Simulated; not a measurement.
# ZnZr3, HSE06: a self-consistent calculation at fixed positions

Program: an electronic-structure code (development build), plane waves with its own PAW datasets. The cell is a known structure type with other elements put in, at an estimated volume. It was generated, and needn't be a real material.

## Input

Lengths are in Å, energies in eV and positions fractional. Keys for the starting density, mixing and convergence are left out.

```yaml
crystal:
  lattice:
    - [4.508957, 0.0, 0.0]
    - [0.0, 4.508957, 0.0]
    - [0.0, 0.0, 3.936203]
  atoms:
    - { symbol: Zn, position: [0.0, 0.0, 0.0] }
    - { symbol: Zr, position: [0.5, 0.5, 0.0] }
    - { symbol: Zr, position: [0.0, 0.5, 0.5] }
    - { symbol: Zr, position: [0.5, 0.0, 0.5] }
kpoints:
  mp_grid: { grid: [3, 3, 3], shift: [0, 0, 0] }
magnetization:
  spin_polarized: false
scf:
  occupations: { method: fermi_dirac, width: 0.0551 }
hamiltonian:
  pseudopotentials: { kind: paw }
  xc: hse06
basis:
  ecutwfc: 420
```

## Result

The hybrid ran on the mesh above. Its free energy and density were then corrected to a 4×4×5 mesh, by adding the change that a PBE run showed between the two meshes.

- Free energy: -15877.2121 eV per cell, -3969.3030 eV per atom (its zero depends on the PAW datasets)
- Valence electrons: 48
- k-points at the start of the run: 6
- Spin: not polarised

Electrons near each atom are the smooth valence density's integral over a sphere (radii in Å: Zn 1.40, Zr 1.40). The spheres may overlap, only waves up to 11 Å⁻¹ are summed, and the values aren't ionic charges.

| Atom | Electrons |
|---|---|
| Zn 1 | 11.42 |
| Zr 2 | 10.19 |
| Zr 3 | 10.12 |
| Zr 4 | 10.12 |

Long-wave Fourier components of the smooth valence density, as its integral over the cell times exp(-iG·r), in electrons:

| h k l | d, Å | Re | Im |
|---|---|---|---|
| 0 1 0 | 4.509 | 1.60 | 0.00 |
| 1 0 0 | 4.509 | 1.60 | 0.00 |
| 0 0 1 | 3.936 | 1.92 | 0.00 |
| 1 1 0 | 3.188 | 2.53 | 0.00 |
| 1 -1 0 | 3.188 | 2.53 | 0.00 |
| 0 1 1 | 2.965 | 2.65 | 0.00 |
| 0 1 -1 | 2.965 | 2.65 | 0.00 |
| 1 0 1 | 2.965 | 2.65 | 0.00 |
| 1 0 -1 | 2.965 | 2.65 | 0.00 |
| 1 1 1 | 2.478 | 21.1 | 0.00 |
| 1 1 -1 | 2.478 | 21.1 | 0.00 |
| 1 -1 1 | 2.478 | 21.1 | 0.00 |
| 1 -1 -1 | 2.478 | 21.1 | 0.00 |
| 0 2 0 | 2.255 | 18.8 | 0.00 |

This state isn't known to be the ground state.
